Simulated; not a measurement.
# Cs2Pb2F6, r2SCAN: a self-consistent calculation at fixed positions

Program: an electronic-structure code (development build), plane waves with its own PAW datasets. The cell is strained, with displaced atoms. It was generated, and needn't be a real material.

## Input

Lengths are in Å, energies in eV and positions fractional. Keys for the starting density, mixing and convergence are left out.

```yaml
crystal:
  lattice:
    - [3.244336, 1.912674, 5.447766]
    - [-3.247077, 2.034095, 5.404831]
    - [0.103783, -3.887194, 5.404371]
  atoms:
    - { symbol: Cs, position: [0.239879, 0.26592, 0.227917] }
    - { symbol: Cs, position: [0.746502, 0.738338, 0.738557] }
    - { symbol: Pb, position: [0.0001, 0.006499, 0.976962] }
    - { symbol: Pb, position: [0.472626, 0.496257, 0.504197] }
    - { symbol: F, position: [0.788294, 0.693645, 0.271178] }
    - { symbol: F, position: [0.273271, 0.788891, 0.693762] }
    - { symbol: F, position: [0.698237, 0.277729, 0.786911] }
    - { symbol: F, position: [0.790299, 0.177777, 0.279564] }
    - { symbol: F, position: [0.168421, 0.282134, 0.782771] }
    - { symbol: F, position: [0.268941, 0.763949, 0.214001] }
kpoints:
  mp_grid: { grid: [4, 4, 4], shift: [0.5, 0.0, 0.0] }
magnetization:
  spin_polarized: false
scf:
  occupations: { method: fermi_dirac }
  lower_state_search: "off"
hamiltonian:
  pseudopotentials: { kind: paw }
  xc: r2scan
basis:
  ecutwfc: 500
```

## Result

- Free energy: -40081.1271 eV per cell, -4008.1127 eV per atom (its zero depends on the PAW datasets)
- Energy extrapolated to zero smearing: -40081.1271 eV per cell
- Valence electrons: 88
- k-points at the start of the run: 32
- Spin: not polarised

Electrons near each atom are the smooth valence density's integral over a sphere (radii in Å: Cs 1.40, Pb 1.40, F 0.96). The spheres may overlap, only waves up to 11 Å⁻¹ are summed, and the values aren't ionic charges.

| Atom | Electrons |
|---|---|
| Cs 1 | 6.69 |
| Cs 2 | 6.69 |
| Pb 3 | 11.98 |
| Pb 4 | 11.84 |
| F 5 | 6.70 |
| F 6 | 6.74 |
| F 7 | 6.72 |
| F 8 | 6.73 |
| F 9 | 6.75 |
| F 10 | 6.72 |

Long-wave Fourier components of the smooth valence density, as the integral over the cell of the density times exp(-iG·r), in electrons:

| h k l | d, Å | Re | Im |
|---|---|---|---|
| 0 0 1 | 5.497 | 0.29 | 1.46 |
| 0 1 0 | 5.421 | -0.72 | -0.38 |
| 1 1 1 | 5.418 | 2.36 | -0.60 |
| 1 0 0 | 5.310 | 3.07 | -1.55 |
| 1 1 0 | 4.770 | 22.0 | -2.93 |
| 1 0 1 | 4.720 | 21.1 | -1.80 |
| 0 1 1 | 4.574 | 21.6 | -5.10 |
| 0 1 -1 | 3.401 | 11.0 | -3.03 |
| 1 1 2 | 3.327 | 12.2 | 3.08 |
| 2 1 1 | 3.311 | 12.4 | -0.21 |
| 1 2 1 | 3.310 | 12.6 | -1.14 |
| 1 0 -1 | 3.293 | 12.5 | 1.07 |
| 1 -1 0 | 3.244 | 11.1 | 2.98 |
| 1 1 -1 | 2.886 | -3.24 | -2.51 |

This state isn't known to be the ground state.
